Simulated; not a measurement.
# CoBr2, PBE: a self-consistent calculation at fixed positions

Program: an electronic-structure code (development build), plane waves with its own PAW datasets. The cell is strained, with displaced atoms. It was generated, and needn't be a real material.

## Input

Lengths are in Å, energies in eV and positions fractional. Keys for the starting density, mixing and convergence are left out.

```yaml
crystal:
  lattice:
    - [1.826178, 3.200593, 0.032757]
    - [-1.900374, 3.24343, -0.02433]
    - [0.094939, 0.008091, 5.943666]
  atoms:
    - { symbol: Co, position: [0.007639, 0.008257, 0.988167] }
    - { symbol: Br, position: [0.34174, 0.321154, 0.244907] }
    - { symbol: Br, position: [0.65846, 0.662855, 0.747049] }
kpoints:
  mp_grid: { grid: [6, 6, 3], shift: [0.5, 0.5, 0.0] }
magnetization:
  spin_polarized: false
scf:
  occupations: { method: fermi_dirac }
  lower_state_search: "off"
hamiltonian:
  pseudopotentials: { kind: paw }
  xc: pbe
basis:
  ecutwfc: 420
```

## Result

- Free energy: -10692.7420 eV per cell, -3564.2473 eV per atom (its zero depends on the PAW datasets)
- Energy extrapolated to zero smearing: -10692.6554 eV per cell
- Valence electrons: 31
- k-points at the start of the run: 54
- Spin: not polarised

Electrons near each atom are the smooth valence density's integral over a sphere (radii in Å: Co 1.39, Br 1.40). The spheres may overlap, only waves up to 11 Å⁻¹ are summed, and the values aren't ionic charges.

| Atom | Electrons |
|---|---|
| Co 1 | 16.25 |
| Br 2 | 6.03 |
| Br 3 | 6.05 |

Long-wave Fourier components of the smooth valence density, as the integral over the cell of the density times exp(-iG·r), in electrons:

| h k l | d, Å | Re | Im |
|---|---|---|---|
| 0 0 1 | 5.941 | 15.5 | 1.14 |
| 0 1 0 | 3.257 | 9.94 | -0.83 |
| 1 1 0 | 3.221 | 9.86 | -1.45 |
| 1 0 0 | 3.193 | 9.47 | -0.62 |
| 0 0 2 | 2.971 | 6.84 | 1.59 |
| 0 1 -1 | 2.888 | 16.7 | -1.45 |
| 1 0 1 | 2.846 | 7.91 | 0.21 |
| 1 1 1 | 2.836 | 16.5 | 0.02 |
| 1 1 -1 | 2.828 | 7.54 | -2.24 |
| 0 1 1 | 2.826 | 7.74 | -0.07 |
| 1 0 -1 | 2.780 | 16.0 | -1.59 |
| 0 1 -2 | 2.224 | 11.4 | -2.10 |
| 1 0 2 | 2.206 | 11.6 | 1.11 |
| 1 1 2 | 2.187 | 11.4 | 0.61 |

This state isn't known to be the ground state. Spin polarisation was switched off, and a magnetic state may lie much lower.
